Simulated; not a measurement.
# F6Tl2KCr, a composed functional: a self-consistent calculation at fixed positions

Program: an electronic-structure code (development build), plane waves with its own PAW datasets. The cell is a known structure type with other elements put in, then strained and with its atoms displaced. It was generated, and needn't be a real material.

## Input

Lengths are in Å, energies in eV and positions fractional. Keys for the starting density, mixing and convergence are left out.

```yaml
crystal:
  lattice:
    - [0.017924, 4.196854, 4.392604]
    - [4.281861, 0.013175, 4.397353]
    - [4.179698, 4.099439, 0.115339]
  atoms:
    - { symbol: F, position: [0.757803, 0.24013, 0.223495] }
    - { symbol: F, position: [0.21224, 0.751538, 0.264977] }
    - { symbol: F, position: [0.257671, 0.840684, 0.752787] }
    - { symbol: F, position: [0.82232, 0.190767, 0.778676] }
    - { symbol: F, position: [0.221168, 0.219297, 0.72995] }
    - { symbol: F, position: [0.810315, 0.719206, 0.247949] }
    - { symbol: Tl, position: [0.238343, 0.281521, 0.247223] }
    - { symbol: Tl, position: [0.775711, 0.704491, 0.797441] }
    - { symbol: K, position: [0.525213, 0.482963, 0.509404] }
    - { symbol: Cr, position: [0.9433, 0.026143, 0.038306] }
kpoints:
  mp_grid: { grid: [2, 2, 3], shift: [0, 0, 0] }
magnetization:
  spin_polarized: false
scf:
  occupations: { method: gaussian, width: 0.1314 }
hamiltonian:
  pseudopotentials: { kind: paw }
  xc: { exchange: pbe, correlation: pbe, exx: { coeff: 0.154 } }
basis:
  ecutwfc: 420
```

## Result

The hybrid ran on the mesh above. Its free energy and density were then corrected to a 4×4×4 mesh, by adding the change that a PBE run showed between the two meshes.

- Free energy: -32655.5359 eV per cell, -3265.5536 eV per atom (its zero depends on the PAW datasets)
- Valence electrons: 91
- k-points at the start of the run: 8
- Spin: not polarised

Electrons near each atom are the smooth valence density's integral over a sphere (radii in Å: F 0.96, Tl 1.40, K 1.40, Cr 1.40). The spheres may overlap, only waves up to 11 Å⁻¹ are summed, and the values aren't ionic charges.

| Atom | Electrons |
|---|---|
| F 1 | 6.84 |
| F 2 | 6.72 |
| F 3 | 6.72 |
| F 4 | 6.89 |
| F 5 | 6.72 |
| F 6 | 6.74 |
| Tl 7 | 11.13 |
| Tl 8 | 11.12 |
| K 9 | 8.09 |
| Cr 10 | 15.29 |

Long-wave Fourier components of the smooth valence density, as its integral over the cell times exp(-iG·r), in electrons:

| h k l | d, Å | Re | Im |
|---|---|---|---|
| 1 1 1 | 4.938 | 15.7 | -0.34 |
| 0 1 0 | 4.921 | 6.05 | -3.23 |
| 1 0 0 | 4.916 | 14.1 | 3.88 |
| 0 0 1 | 4.765 | 8.28 | -2.71 |
| 1 1 0 | 4.335 | 10.7 | -2.05 |
| 0 1 1 | 4.220 | 11.7 | 3.54 |
| 1 0 1 | 4.140 | 13.0 | 5.77 |
| 1 2 1 | 3.068 | 21.9 | -1.79 |
| 2 1 1 | 3.034 | 18.8 | -2.89 |
| 1 -1 0 | 2.986 | 16.6 | -0.38 |
| 1 0 -1 | 2.982 | 15.4 | 9.43 |
| 0 1 -1 | 2.955 | 15.5 | -4.32 |
| 1 1 2 | 2.925 | 16.4 | -1.15 |
| 2 2 1 | 2.631 | 6.46 | -2.78 |

This state isn't known to be the ground state.
